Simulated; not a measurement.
# Y4Ag2O8Au2, a composed functional: a self-consistent calculation at fixed positions

Program: an electronic-structure code (development build), plane waves with its own PAW datasets. The cell is a stack of two films. It was generated, and needn't be a real material.

## Input

Lengths are in Å, energies in eV and positions fractional. Keys for the starting density, mixing and convergence are left out.

```yaml
crystal:
  lattice:
    - [3.634531, 0.027912, -0.031293]
    - [-0.097607, -12.056424, 0.168908]
    - [-0.059875, -0.092418, 6.605569]
  atoms:
    - { symbol: "Y", position: [0.476952, 0.827704, 0.252684] }
    - { symbol: "Y", position: [0.476274, 0.313026, 0.214125] }
    - { symbol: Ag, position: [0.004111, 0.03497, 0.101054] }
    - { symbol: Ag, position: [0.015413, 0.553359, 0.361348] }
    - { symbol: O, position: [0.998111, 0.907432, 0.047126] }
    - { symbol: O, position: [0.007031, 0.392049, 0.381918] }
    - { symbol: O, position: [0.024353, 0.236614, 0.092994] }
    - { symbol: O, position: [0.956927, 0.719593, 0.411636] }
    - { symbol: Au, position: [0.775882, 0.580958, 0.877961] }
    - { symbol: Au, position: [0.900185, 0.06325, 0.573385] }
    - { symbol: "Y", position: [0.345394, 0.340673, 0.774786] }
    - { symbol: "Y", position: [0.39378, 0.845561, 0.782233] }
    - { symbol: O, position: [0.831511, 0.442848, 0.889729] }
    - { symbol: O, position: [0.868755, 0.924995, 0.614932] }
    - { symbol: O, position: [0.83518, 0.752441, 0.910944] }
    - { symbol: O, position: [0.841005, 0.267127, 0.613361] }
kpoints:
  mp_grid: { grid: [5, 2, 3], shift: [0.0, 0.0, 0.5] }
magnetization:
  spin_polarized: false
scf:
  occupations: { method: fermi_dirac }
  lower_state_search: "off"
hamiltonian:
  pseudopotentials: { kind: paw }
  xc: { exchange: r2scan, correlation: pbe }
basis:
  ecutwfc: 500
```

## Result

- Free energy: -61516.7575 eV per cell, -3844.7973 eV per atom (its zero depends on the PAW datasets)
- Energy extrapolated to zero smearing: -61516.7523 eV per cell
- Valence electrons: 168
- k-points at the start of the run: 16
- Spin: not polarised

Electrons near each atom are the smooth valence density's integral over a sphere (radii in Å: Y 1.40, Ag 1.40, O 0.95, Au 1.40). The spheres may overlap, only waves up to 11 Å⁻¹ are summed, and the values aren't ionic charges.

| Atom | Electrons |
|---|---|
| Y 1 | 8.67 |
| Y 2 | 8.96 |
| Ag 3 | 19.11 |
| Ag 4 | 18.25 |
| O 5 | 6.10 |
| O 6 | 5.70 |
| O 7 | 5.71 |
| O 8 | 5.60 |
| Au 9 | 18.59 |
| Au 10 | 18.43 |
| Y 11 | 8.80 |
| Y 12 | 8.91 |
| O 13 | 6.00 |
| O 14 | 5.99 |
| O 15 | 5.72 |
| O 16 | 5.60 |

Long-wave Fourier components of the smooth valence density, as its integral over the cell times exp(-iG·r), in electrons:

| h k l | d, Å | Re | Im |
|---|---|---|---|
| 0 1 0 | 12.052 | 1.32 | 3.36 |
| 0 0 1 | 6.603 | 6.49 | -1.59 |
| 0 2 0 | 6.026 | 20.2 | 2.63 |
| 0 1 1 | 5.860 | -1.40 | 5.41 |
| 0 1 -1 | 5.724 | 2.74 | 4.99 |
| 0 2 1 | 4.514 | -3.49 | 3.82 |
| 0 2 -1 | 4.391 | 1.02 | 6.85 |
| 0 3 0 | 4.017 | 10.9 | 8.42 |
| 1 0 0 | 3.634 | 51.9 | 25.7 |
| 1 -1 0 | 3.494 | 14.0 | -1.64 |
| 0 3 1 | 3.475 | -0.47 | 6.96 |
| 1 1 0 | 3.464 | 0.67 | -6.48 |
| 0 3 -1 | 3.390 | 1.10 | 7.93 |
| 0 0 2 | 3.301 | 0.51 | 6.22 |

This state isn't known to be the ground state.
